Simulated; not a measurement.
# Nb2, PBE: a self-consistent calculation at fixed positions

Program: an electronic-structure code (development build), plane waves with its own PAW datasets. The cell is a slab in vacuum. It was generated, and needn't be a real material.

## Input

Lengths are in Å, energies in eV and positions fractional. Keys for the starting density, mixing and convergence are left out.

```yaml
crystal:
  lattice:
    - [2.904888, 0.0, 0.0]
    - [-0.995762, 2.724474, 0.0]
    - [0.0, 0.0, 13.159402]
  atoms:
    - { symbol: Nb, position: [0.842159, 0.757989, 0.08932] }
    - { symbol: Nb, position: [0.267871, 0.154757, 0.267831] }
kpoints:
  mp_grid: { grid: [7, 7, 1], shift: [0.5, 0.5, 0.0] }
magnetization:
  spin_polarized: false
scf:
  occupations: { method: fermi_dirac }
  lower_state_search: "off"
hamiltonian:
  pseudopotentials: { kind: paw }
  xc: pbe
basis:
  ecutwfc: 420
```

## Result

- Free energy: -9102.3162 eV per cell, -4551.1581 eV per atom (its zero depends on the PAW datasets)
- Energy extrapolated to zero smearing: -9102.2593 eV per cell
- Valence electrons: 26
- k-points at the start of the run: 25
- Spin: not polarised

Electrons near each atom are the smooth valence density's integral over a sphere (radii in Å: Nb 1.40). The spheres may overlap, only waves up to 11 Å⁻¹ are summed, and the values aren't ionic charges.

| Atom | Electrons |
|---|---|
| Nb 1 | 11.31 |
| Nb 2 | 11.30 |

Long-wave Fourier components of the smooth valence density, as its integral over the cell times exp(-iG·r), in electrons:

| h k l | d, Å | Re | Im |
|---|---|---|---|
| 0 0 1 | 13.159 | 9.19 | -19.1 |
| 0 0 2 | 6.580 | -6.11 | -7.66 |
| 0 0 3 | 4.386 | 1.78 | -0.41 |
| 0 0 4 | 3.290 | 2.04 | -8.96 |
| 1 0 0 | 2.728 | 2.59 | -0.93 |
| 0 1 0 | 2.724 | 3.65 | 1.03 |
| 1 0 1 | 2.672 | -0.37 | 3.59 |
| 1 0 -1 | 2.672 | 5.87 | 5.77 |
| 0 1 1 | 2.668 | -1.71 | 1.94 |
| 0 1 -1 | 2.668 | 1.55 | 8.80 |
| 0 0 5 | 2.632 | -8.67 | -6.91 |
| 1 0 2 | 2.520 | 7.01 | 4.31 |
| 1 0 -2 | 2.520 | -3.41 | 10.0 |
| 0 1 2 | 2.517 | 2.94 | 6.96 |

This state isn't known to be the ground state.
